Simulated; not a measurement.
# Na2S, r2SCAN: a self-consistent calculation at fixed positions

Program: an electronic-structure code (development build), plane waves with its own PAW datasets. The cell is a known structure type with other elements put in, at an estimated volume. It was generated, and needn't be a real material.

## Input

Lengths are in Å, energies in eV and positions fractional. Keys for the starting density, mixing and convergence are left out.

```yaml
crystal:
  lattice:
    - [0.0, 3.559806, 3.559806]
    - [3.559806, 0.0, 3.559806]
    - [3.559806, 3.559806, 0.0]
  atoms:
    - { symbol: Na, position: [0.25, 0.25, 0.25] }
    - { symbol: Na, position: [0.75, 0.75, 0.75] }
    - { symbol: S, position: [0.0, 0.0, 0.0] }
kpoints:
  mp_grid: { grid: [5, 5, 5], shift: [0.0, 0.0, 0.0] }
magnetization:
  spin_polarized: false
scf:
  occupations: { method: fermi_dirac, width: 0.0316 }
  lower_state_search: "off"
hamiltonian:
  pseudopotentials: { kind: paw }
  xc: r2scan
basis:
  ecutwfc: 500
```

## Result

- Free energy: -3886.4767 eV per cell, -1295.4922 eV per atom (its zero depends on the PAW datasets)
- Energy extrapolated to zero smearing: -3886.4767 eV per cell
- Valence electrons: 24
- k-points at the start of the run: 10
- Spin: not polarised

Electrons near each atom are the smooth valence density's integral over a sphere (radii in Å: Na 1.40, S 1.32). The spheres may overlap, only waves up to 11 Å⁻¹ are summed, and the values aren't ionic charges.

| Atom | Electrons |
|---|---|
| Na 1 | 8.16 |
| Na 2 | 8.16 |
| S 3 | 5.20 |

Long-wave Fourier components of the smooth valence density, as its integral over the cell times exp(-iG·r), in electrons:

| h k l | d, Å | Re | Im |
|---|---|---|---|
| 1 1 1 | 4.111 | 4.14 | 0.00 |
| 0 1 0 | 4.111 | 4.14 | 0.00 |
| 1 0 0 | 4.111 | 4.14 | 0.00 |
| 0 0 1 | 4.111 | 4.14 | 0.00 |
| 0 1 1 | 3.560 | -10.7 | 0.00 |
| 1 0 1 | 3.560 | -10.7 | 0.00 |
| 1 1 0 | 3.560 | -10.7 | 0.00 |
| 0 1 -1 | 2.517 | 14.0 | 0.00 |
| 1 0 -1 | 2.517 | 14.0 | 0.00 |
| 1 1 2 | 2.517 | 14.0 | 0.00 |
| 1 2 1 | 2.517 | 14.0 | 0.00 |
| 1 -1 0 | 2.517 | 14.0 | 0.00 |
| 2 1 1 | 2.517 | 14.0 | 0.00 |
| 0 1 2 | 2.147 | 0.95 | 0.00 |

This state isn't known to be the ground state.
